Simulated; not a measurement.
# Y4Ag4, PBE: a self-consistent calculation at fixed positions

Program: an electronic-structure code (development build), plane waves with its own PAW datasets. The cell is a known structure type with other elements put in, then strained and with its atoms displaced. It was generated, and needn't be a real material.

## Input

Lengths are in Å, energies in eV and positions fractional. Keys for the starting density, mixing and convergence are left out.

```yaml
crystal:
  lattice:
    - [7.726196, 0.021476, 0.022498]
    - [0.01273, 4.551017, -0.011151]
    - [0.017518, -0.014647, 6.037995]
  atoms:
    - { symbol: "Y", position: [0.1863, 0.250632, 0.200012] }
    - { symbol: "Y", position: [0.338167, 0.748302, 0.646774] }
    - { symbol: "Y", position: [0.710788, 0.265811, 0.288254] }
    - { symbol: "Y", position: [0.801271, 0.740734, 0.865885] }
    - { symbol: Ag, position: [0.078439, 0.238789, 0.607442] }
    - { symbol: Ag, position: [0.481313, 0.722097, 0.119033] }
    - { symbol: Ag, position: [0.553173, 0.255621, 0.870599] }
    - { symbol: Ag, position: [0.952855, 0.75835, 0.366034] }
kpoints:
  mp_grid: { grid: [3, 4, 3], shift: [0.5, 0.0, 0.5] }
magnetization:
  spin_polarized: false
scf:
  occupations: { method: fermi_dirac }
  lower_state_search: "off"
hamiltonian:
  pseudopotentials: { kind: paw }
  xc: pbe
basis:
  ecutwfc: 420
```

## Result

- Free energy: -45758.0648 eV per cell, -5719.7581 eV per atom (its zero depends on the PAW datasets)
- Energy extrapolated to zero smearing: -45757.9260 eV per cell
- Valence electrons: 120
- k-points at the start of the run: 19
- Spin: not polarised

Electrons near each atom are the smooth valence density's integral over a sphere (radii in Å: Y 1.40, Ag 1.40). The spheres may overlap, only waves up to 11 Å⁻¹ are summed, and the values aren't ionic charges.

| Atom | Electrons |
|---|---|
| Y 1 | 8.82 |
| Y 2 | 8.74 |
| Y 3 | 8.84 |
| Y 4 | 8.78 |
| Ag 5 | 18.18 |
| Ag 6 | 18.21 |
| Ag 7 | 18.22 |
| Ag 8 | 18.16 |

Long-wave Fourier components of the smooth valence density, as the integral over the cell of the density times exp(-iG·r), in electrons:

| h k l | d, Å | Re | Im |
|---|---|---|---|
| 1 0 0 | 7.726 | -2.39 | 1.95 |
| 0 0 1 | 6.038 | 0.71 | -4.66 |
| 1 0 1 | 4.771 | -34.3 | 4.74 |
| 1 0 -1 | 4.744 | -41.1 | 15.2 |
| 0 1 0 | 4.551 | -2.68 | -0.24 |
| 1 1 0 | 3.931 | -0.32 | -2.85 |
| 1 -1 0 | 3.912 | 9.90 | 0.71 |
| 2 0 0 | 3.863 | 27.3 | -7.73 |
| 0 1 -1 | 3.643 | -21.1 | 0.37 |
| 0 1 1 | 3.626 | 14.1 | 3.78 |
| 1 1 -1 | 3.296 | 3.58 | 2.79 |
| 1 -1 1 | 3.294 | -0.14 | -3.57 |
| 1 1 1 | 3.292 | 2.55 | 1.11 |
| 1 -1 -1 | 3.272 | -2.82 | 0.47 |

This state isn't known to be the ground state.
